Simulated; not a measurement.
# Br2F4C6, a composed functional: a self-consistent calculation at fixed positions

Program: an electronic-structure code (development build), plane waves with its own PAW datasets. The cell is a known structure type with other elements put in, at an estimated volume. It was generated, and needn't be a real material.

## Input

Lengths are in Å, energies in eV and positions fractional. Keys for the starting density, mixing and convergence are left out.

```yaml
crystal:
  lattice:
    - [4.620966, 3.923826, 0.0]
    - [4.620966, -3.923826, 0.0]
    - [0.697264, 0.0, -5.175437]
  atoms:
    - { symbol: Br, position: [0.23788, 0.23788, 0.38996] }
    - { symbol: Br, position: [0.76212, 0.76212, 0.61004] }
    - { symbol: F, position: [0.79381, 0.40925, 0.16995] }
    - { symbol: F, position: [0.59075, 0.20619, 0.83005] }
    - { symbol: F, position: [0.20619, 0.59075, 0.83005] }
    - { symbol: F, position: [0.40925, 0.79381, 0.16995] }
    - { symbol: C, position: [0.1071, 0.1071, 0.1751] }
    - { symbol: C, position: [0.8929, 0.8929, 0.8249] }
    - { symbol: C, position: [0.89744, 0.2079, 0.0866] }
    - { symbol: C, position: [0.7921, 0.10256, 0.9134] }
    - { symbol: C, position: [0.10256, 0.7921, 0.9134] }
    - { symbol: C, position: [0.2079, 0.89744, 0.0866] }
kpoints:
  mp_grid: { grid: [3, 3, 4], shift: [0.0, 0.0, 0.5] }
magnetization:
  spin_polarized: false
scf:
  occupations: { method: fermi_dirac, width: 0.13 }
  lower_state_search: "off"
hamiltonian:
  pseudopotentials: { kind: paw }
  xc:
    exchange: { pbe: { weight: 1.0, kappa: 0.974, mu: 0.1722 } }
    correlation: lda
basis:
  ecutwfc: 420
```

## Result

- Free energy: -10370.1530 eV per cell, -864.1794 eV per atom (its zero depends on the PAW datasets)
- Energy extrapolated to zero smearing: -10370.1530 eV per cell
- Valence electrons: 66
- k-points at the start of the run: 12
- Spin: not polarised

Electrons near each atom are the smooth valence density's integral over a sphere (radii in Å: Br 1.40, F 0.96, C 1.06). The spheres may overlap, only waves up to 11 Å⁻¹ are summed, and the values aren't ionic charges.

| Atom | Electrons |
|---|---|
| Br 1 | 6.41 |
| Br 2 | 6.41 |
| F 3 | 6.81 |
| F 4 | 6.81 |
| F 5 | 6.81 |
| F 6 | 6.81 |
| C 7 | 4.66 |
| C 8 | 4.66 |
| C 9 | 4.88 |
| C 10 | 4.88 |
| C 11 | 4.88 |
| C 12 | 4.88 |

Long-wave Fourier components of the smooth valence density, as its integral over the cell times exp(-iG·r), in electrons:

| h k l | d, Å | Re | Im |
|---|---|---|---|
| 1 0 0 | 5.959 | 5.92 | 0.00 |
| 0 1 0 | 5.959 | 5.92 | 0.00 |
| 0 0 1 | 5.175 | 18.4 | 0.00 |
| 1 1 0 | 4.580 | 8.86 | 0.00 |
| 0 1 1 | 4.087 | -1.82 | 0.00 |
| 1 0 1 | 4.087 | -1.82 | 0.00 |
| 1 -1 0 | 3.924 | -7.93 | 0.00 |
| 0 1 -1 | 3.750 | 7.79 | 0.00 |
| 1 0 -1 | 3.750 | 7.79 | 0.00 |
| 1 1 1 | 3.682 | -11.3 | 0.00 |
| 1 1 -1 | 3.223 | 41.3 | 0.00 |
| 1 -1 1 | 3.127 | -12.9 | 0.00 |
| 1 -1 -1 | 3.127 | -12.9 | 0.00 |
| 2 0 0 | 2.980 | -11.3 | 0.00 |

This state isn't known to be the ground state.
